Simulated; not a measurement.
# N4C4Na4Se4, a composed functional: a self-consistent calculation at fixed positions

Program: an electronic-structure code (development build), plane waves with its own PAW datasets. The cell is disordered. It was generated, and needn't be a real material.

## Input

Lengths are in Å, energies in eV and positions fractional. Keys for the starting density, mixing and convergence are left out.

```yaml
crystal:
  lattice:
    - [7.042742, 0.696135, -0.397483]
    - [-0.160019, 6.635079, -0.222704]
    - [-0.316911, -0.793617, 7.070921]
  atoms:
    - { symbol: "N", position: [0.512912, 0.740807, 0.004786] }
    - { symbol: "N", position: [0.135561, 0.097274, 0.800395] }
    - { symbol: "N", position: [0.814829, 0.116655, 0.883543] }
    - { symbol: "N", position: [0.00227, 0.392439, 0.752467] }
    - { symbol: C, position: [0.781957, 0.451388, 0.501483] }
    - { symbol: C, position: [0.570804, 0.017651, 0.200433] }
    - { symbol: C, position: [0.313036, 0.619404, 0.735435] }
    - { symbol: C, position: [0.031376, 0.227894, 0.131204] }
    - { symbol: Na, position: [0.44613, 0.106699, 0.584495] }
    - { symbol: Na, position: [0.908408, 0.020744, 0.454739] }
    - { symbol: Na, position: [0.380764, 0.353786, 0.040155] }
    - { symbol: Na, position: [0.101255, 0.803439, 0.038893] }
    - { symbol: Se, position: [0.789564, 0.486476, 0.011529] }
    - { symbol: Se, position: [0.129608, 0.430668, 0.4481] }
    - { symbol: Se, position: [0.731532, 0.765483, 0.742159] }
    - { symbol: Se, position: [0.462313, 0.635994, 0.431925] }
kpoints:
  mp_grid: { grid: [3, 3, 3], shift: [0.0, 0.0, 0.0] }
magnetization:
  spin_polarized: false
scf:
  occupations: { method: fermi_dirac }
  lower_state_search: "off"
hamiltonian:
  pseudopotentials: { kind: paw }
  xc: { exchange: r2scan, correlation: pbe }
basis:
  ecutwfc: 500
```

## Result

- Free energy: -30373.7589 eV per cell, -1898.3599 eV per atom (its zero depends on the PAW datasets)
- Energy extrapolated to zero smearing: -30373.5765 eV per cell
- Valence electrons: 136
- k-points at the start of the run: 14
- Spin: not polarised

Electrons near each atom are the smooth valence density's integral over a sphere (radii in Å: N 1.02, C 1.06, Na 1.40, Se 1.40). The spheres may overlap, only waves up to 11 Å⁻¹ are summed, and the values aren't ionic charges.

| Atom | Electrons |
|---|---|
| N 1 | 4.26 |
| N 2 | 4.22 |
| N 3 | 4.20 |
| N 4 | 4.22 |
| C 5 | 3.01 |
| C 6 | 2.97 |
| C 7 | 2.98 |
| C 8 | 3.01 |
| Na 9 | 8.14 |
| Na 10 | 8.14 |
| Na 11 | 8.17 |
| Na 12 | 8.14 |
| Se 13 | 14.67 |
| Se 14 | 14.76 |
| Se 15 | 14.68 |
| Se 16 | 14.73 |

Long-wave Fourier components of the smooth valence density, as its integral over the cell times exp(-iG·r), in electrons:

| h k l | d, Å | Re | Im |
|---|---|---|---|
| 1 0 0 | 7.031 | 1.96 | 8.05 |
| 0 0 1 | 7.012 | -3.07 | 10.3 |
| 0 1 0 | 6.560 | -22.1 | 6.57 |
| 1 0 -1 | 5.237 | 18.7 | 10.1 |
| 0 1 -1 | 5.154 | 6.25 | -7.61 |
| 1 1 0 | 4.950 | -10.8 | -11.6 |
| 1 0 1 | 4.731 | -6.65 | 15.2 |
| 1 -1 0 | 4.657 | 13.2 | 18.8 |
| 0 1 1 | 4.494 | -7.09 | 8.22 |
| 1 1 -1 | 4.423 | 3.04 | 7.86 |
| 1 -1 1 | 3.933 | 2.48 | -22.6 |
| 1 -1 -1 | 3.827 | -4.88 | -36.6 |
| 1 1 1 | 3.748 | 9.55 | -21.1 |
| 2 0 0 | 3.516 | 2.90 | 5.73 |

This state isn't known to be the ground state.
